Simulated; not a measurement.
# Pd5Sr, r2SCAN: a self-consistent calculation at fixed positions

Program: an electronic-structure code (development build), plane waves with its own PAW datasets. The cell matches entry 1538074 of the Crystallography Open Database, at 1.015 times its volume per atom.

## Input

Lengths are in Å, energies in eV and positions fractional. Keys for the starting density, mixing and convergence are left out.

```yaml
crystal:
  lattice:
    - [5.40966175, 0.0, 0.0]
    - [-2.70483087, 4.68489973, 0.0]
    - [0.0, 0.0, 4.41375337]
  atoms:
    - { symbol: Pd, position: [0.3333, 0.6667, 0.0] }
    - { symbol: Pd, position: [0.6666, 0.3333, 0.0] }
    - { symbol: Pd, position: [0.5, 0.0, 0.5] }
    - { symbol: Pd, position: [0.5, 0.5, 0.5] }
    - { symbol: Pd, position: [0.0, 0.5, 0.5] }
    - { symbol: Sr, position: [0.0, 0.0, 0.0] }
kpoints:
  mp_grid: { grid: [4, 4, 4], shift: [0.0, 0.0, 0.0] }
magnetization:
  spin_polarized: false
scf:
  occupations: { method: cold, width: 0.1598 }
  lower_state_search: "off"
hamiltonian:
  pseudopotentials: { kind: paw }
  xc: r2scan
basis:
  ecutwfc: 500
```

## Result

- Free energy: -38486.1703 eV per cell, -6414.3617 eV per atom (its zero depends on the PAW datasets)
- Energy extrapolated to zero smearing: -38486.1864 eV per cell
- Valence electrons: 100
- k-points at the start of the run: 21
- Spin: not polarised

Electrons near each atom are the smooth valence density's integral over a sphere (radii in Å: Pd 1.40, Sr 1.40). The spheres may overlap, only waves up to 11 Å⁻¹ are summed, and the values aren't ionic charges.

| Atom | Electrons |
|---|---|
| Pd 1 | 17.34 |
| Pd 2 | 17.34 |
| Pd 3 | 17.36 |
| Pd 4 | 17.37 |
| Pd 5 | 17.37 |
| Sr 6 | 8.05 |

Long-wave Fourier components of the smooth valence density, as its integral over the cell times exp(-iG·r), in electrons:

| h k l | d, Å | Re | Im |
|---|---|---|---|
| 1 0 0 | 4.685 | -23.0 | 0.00 |
| 1 -1 0 | 4.685 | -23.0 | 0.00 |
| 0 1 0 | 4.685 | -23.0 | 0.00 |
| 0 0 1 | 4.414 | -7.92 | 0.00 |
| 1 0 1 | 3.213 | 4.96 | 0.00 |
| 1 0 -1 | 3.213 | 4.96 | 0.00 |
| 1 -1 1 | 3.213 | 4.96 | 0.00 |
| 1 -1 -1 | 3.213 | 4.96 | 0.00 |
| 0 1 1 | 3.213 | 4.96 | 0.00 |
| 0 1 -1 | 3.213 | 4.96 | 0.00 |
| 2 -1 0 | 2.705 | 14.5 | 0.01 |
| 1 1 0 | 2.705 | 14.5 | 0.01 |
| 1 -2 0 | 2.705 | 14.5 | 0.01 |
| 2 0 0 | 2.342 | 21.5 | -0.01 |

This state isn't known to be the ground state.
